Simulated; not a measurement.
# Co2O6BaPr, PBE: a self-consistent calculation at fixed positions

Program: an electronic-structure code (development build), plane waves with its own PAW datasets. The cell is strained, with displaced atoms. It was generated, and needn't be a real material.

## Input

Lengths are in Å, energies in eV and positions fractional. Keys for the starting density, mixing and convergence are left out.

```yaml
crystal:
  lattice:
    - [3.813815, -0.051589, 0.030925]
    - [-0.051589, 3.803817, -0.006693]
    - [0.060388, -0.01307, 7.554945]
  atoms:
    - { symbol: Co, position: [0.494372, 0.508196, 0.250205] }
    - { symbol: Co, position: [0.502423, 0.520126, 0.755381] }
    - { symbol: O, position: [0.517836, 0.008905, 0.21821] }
    - { symbol: O, position: [0.001185, 0.483514, 0.217556] }
    - { symbol: O, position: [0.499699, 0.990605, 0.779075] }
    - { symbol: O, position: [0.989845, 0.502175, 0.774966] }
    - { symbol: Ba, position: [0.998492, 0.99384, 0.985514] }
    - { symbol: Pr, position: [0.002734, 0.993714, 0.497109] }
    - { symbol: O, position: [0.518642, 0.490841, 0.988943] }
    - { symbol: O, position: [0.508898, 0.501426, 0.495121] }
kpoints:
  mp_grid: { grid: [5, 5, 3], shift: [0.5, 0.0, 0.0] }
magnetization:
  spin_polarized: false
scf:
  occupations: { method: fermi_dirac }
  lower_state_search: "off"
hamiltonian:
  pseudopotentials: { kind: paw }
  xc: pbe
basis:
  ecutwfc: 420
```

## Result

- Free energy: -26541.6184 eV per cell, -2654.1618 eV per atom (its zero depends on the PAW datasets)
- Energy extrapolated to zero smearing: -26541.2984 eV per cell
- Valence electrons: 93
- k-points at the start of the run: 38
- Spin: not polarised

Electrons near each atom are the smooth valence density's integral over a sphere (radii in Å: Co 1.39, O 0.95, Ba 1.40, Pr 1.40). The spheres may overlap, only waves up to 11 Å⁻¹ are summed, and the values aren't ionic charges.

| Atom | Electrons |
|---|---|
| Co 1 | 17.82 |
| Co 2 | 18.18 |
| O 3 | 5.65 |
| O 4 | 5.65 |
| O 5 | 5.71 |
| O 6 | 5.69 |
| Ba 7 | 7.67 |
| Pr 8 | 10.23 |
| O 9 | 5.70 |
| O 10 | 5.68 |

Long-wave Fourier components of the smooth valence density, as its integral over the cell times exp(-iG·r), in electrons:

| h k l | d, Å | Re | Im |
|---|---|---|---|
| 0 0 1 | 7.554 | 2.10 | 0.82 |
| 1 0 0 | 3.812 | -25.0 | 1.35 |
| 0 1 0 | 3.803 | -25.0 | 2.25 |
| 0 0 2 | 3.777 | -23.9 | 2.54 |
| 1 0 1 | 3.426 | -3.17 | 0.68 |
| 0 1 -1 | 3.401 | -0.39 | -0.58 |
| 0 1 1 | 3.392 | -4.52 | -0.32 |
| 1 0 -1 | 3.382 | -2.14 | 0.51 |
| 1 -1 0 | 2.729 | 22.8 | 1.70 |
| 1 0 2 | 2.705 | 22.7 | -0.98 |
| 0 1 -2 | 2.684 | 23.0 | -0.92 |
| 0 1 2 | 2.676 | 22.0 | -2.44 |
| 1 0 -2 | 2.662 | 22.4 | 1.50 |
| 1 1 0 | 2.657 | 22.3 | -2.29 |

This state isn't known to be the ground state.
